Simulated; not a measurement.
# CrF6MgTe, revPBE: a self-consistent calculation at fixed positions

Program: an electronic-structure code (development build), plane waves with its own PAW datasets. The cell is a crystal's, with a point defect. It was generated, and needn't be a real material.

## Input

Lengths are in Å, energies in eV and positions fractional. Keys for the starting density, mixing and convergence are left out.

```yaml
crystal:
  lattice:
    - [5.790958, 0.128085, 0.032018]
    - [-2.784554, 4.822331, 0.002778]
    - [-0.046398, -3.23891, 4.813341]
  atoms:
    - { symbol: Cr, position: [0.00925, 0.988032, 0.989702] }
    - { symbol: F, position: [0.237646, 0.895366, 0.760851] }
    - { symbol: F, position: [0.862337, 0.090946, 0.745004] }
    - { symbol: F, position: [0.654698, 0.529276, 0.763956] }
    - { symbol: F, position: [0.743928, 0.096496, 0.22324] }
    - { symbol: F, position: [0.143321, 0.895887, 0.241856] }
    - { symbol: F, position: [0.351629, 0.469896, 0.227479] }
    - { symbol: Mg, position: [0.461304, 0.974214, 0.498603] }
    - { symbol: Te, position: [0.190808, 0.521993, 0.814534] }
kpoints:
  mp_grid: { grid: [4, 5, 4], shift: [0.0, 0.0, 0.0] }
magnetization:
  spin_polarized: false
scf:
  occupations: { method: fermi_dirac }
  lower_state_search: "off"
hamiltonian:
  pseudopotentials: { kind: paw }
  xc: revpbe
basis:
  ecutwfc: 420
```

## Result

- Free energy: -17152.2999 eV per cell, -1905.8111 eV per atom (its zero depends on the PAW datasets)
- Energy extrapolated to zero smearing: -17152.1266 eV per cell
- Valence electrons: 82
- k-points at the start of the run: 42
- Spin: not polarised

Electrons near each atom are the smooth valence density's integral over a sphere (radii in Å: Cr 1.40, F 0.96, Mg 1.40, Te 1.40). The spheres may overlap, only waves up to 11 Å⁻¹ are summed, and the values aren't ionic charges.

| Atom | Electrons |
|---|---|
| Cr 1 | 13.42 |
| F 2 | 6.77 |
| F 3 | 6.74 |
| F 4 | 6.68 |
| F 5 | 6.64 |
| F 6 | 6.72 |
| F 7 | 6.68 |
| Mg 8 | 8.85 |
| Te 9 | 13.99 |

Long-wave Fourier components of the smooth valence density, as its integral over the cell times exp(-iG·r), in electrons:

| h k l | d, Å | Re | Im |
|---|---|---|---|
| 0 0 1 | 4.825 | 11.3 | 11.9 |
| 1 0 0 | 4.813 | 8.97 | -14.1 |
| 1 -1 0 | 4.619 | 0.06 | 7.97 |
| 0 1 -1 | 4.616 | 2.52 | 10.7 |
| 1 0 -1 | 4.131 | 16.7 | -8.70 |
| 0 1 0 | 4.062 | 14.7 | 4.28 |
| 1 -1 1 | 4.059 | 13.6 | -0.19 |
| 1 0 1 | 2.966 | 17.9 | 2.49 |
| 1 -1 -1 | 2.900 | 15.8 | 5.18 |
| 0 1 -2 | 2.897 | 17.8 | 6.37 |
| 2 -1 0 | 2.893 | 6.15 | 7.09 |
| 1 1 -1 | 2.893 | 8.94 | 7.93 |
| 1 -2 1 | 2.784 | 10.5 | 1.08 |
| 1 0 -2 | 2.501 | -6.62 | 0.01 |

This state isn't known to be the ground state.
